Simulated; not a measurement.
# SrFeO3, a composed functional: a self-consistent calculation at fixed positions

Program: an electronic-structure code (development build), plane waves with its own PAW datasets. The cell is a known structure type with other elements put in, at an estimated volume. It was generated, and needn't be a real material.

## Input

Lengths are in Å, energies in eV and positions fractional. Keys for the starting density, mixing and convergence are left out.

```yaml
crystal:
  lattice:
    - [3.96519598, 0.0, 0.0]
    - [0.0, 3.96519598, 0.0]
    - [0.0, 0.0, 3.96519598]
  atoms:
    - { symbol: Sr, position: [0.0, 0.0, 0.0], spin: 0.0 }
    - { symbol: Fe, position: [0.5, 0.5, 0.5], spin: 4.0 }
    - { symbol: O, position: [0.0, 0.0, 0.5], spin: 0.0 }
    - { symbol: O, position: [0.5, 0.0, 0.0], spin: 0.0 }
    - { symbol: O, position: [0.0, 0.5, 0.0], spin: 0.0 }
kpoints:
  mp_grid: { grid: [5, 5, 5], shift: [0, 0, 0] }
magnetization:
  spin_polarized: true
scf:
  occupations: { method: methfessel_paxton, width: 0.1123 }
hamiltonian:
  pseudopotentials: { kind: paw }
  xc:
    exchange: pbe
    correlation: pbe
    exx: { coeff: 0.227, omega: 0.23 }
basis:
  ecutwfc: 420
```

## Result

- Free energy: -9717.3886 eV per cell, -1943.4777 eV per atom (its zero depends on the PAW datasets)
- Energy extrapolated to zero smearing: -9717.3875 eV per cell
- Valence electrons: 44
- k-points at the start of the run: 10
- Spin: collinear
- Total spin moment of the cell: about 5.6 μB

Electrons near each atom are the smooth valence density's integral over a sphere (radii in Å: Sr 1.40, Fe 1.40, O 0.95). The spheres may overlap, only waves up to 11 Å⁻¹ are summed, and the values aren't ionic charges. The spin moments are the program's own, from other spheres that don't overlap.

| Atom | Electrons | Spin moment, μB |
|---|---|---|
| Sr 1 | 9.66 | 0.26 |
| Fe 2 | 14.33 | 3.77 |
| O 3 | 5.69 | 0.56 |
| O 4 | 5.67 | 0.45 |
| O 5 | 5.67 | 0.45 |

Long-wave Fourier components of the smooth valence density, as its integral over the cell times exp(-iG·r), in electrons:

| h k l | d, Å | Re | Im |
|---|---|---|---|
| 0 0 1 | 3.965 | -1.34 | 0.00 |
| 0 1 0 | 3.965 | -1.19 | 0.00 |
| 1 0 0 | 3.965 | -1.19 | 0.00 |
| 0 1 1 | 2.804 | 10.8 | 0.00 |
| 0 1 -1 | 2.804 | 10.8 | 0.00 |
| 1 0 1 | 2.804 | 10.8 | 0.00 |
| 1 0 -1 | 2.804 | 10.8 | 0.00 |
| 1 1 0 | 2.804 | 10.7 | 0.00 |
| 1 -1 0 | 2.804 | 10.7 | 0.00 |
| 1 1 1 | 2.289 | -17.1 | 0.00 |
| 1 1 -1 | 2.289 | -17.1 | 0.00 |
| 1 -1 1 | 2.289 | -17.1 | 0.00 |
| 1 -1 -1 | 2.289 | -17.1 | 0.00 |
| 0 0 2 | 1.983 | 19.8 | 0.00 |

This state isn't known to be the ground state.
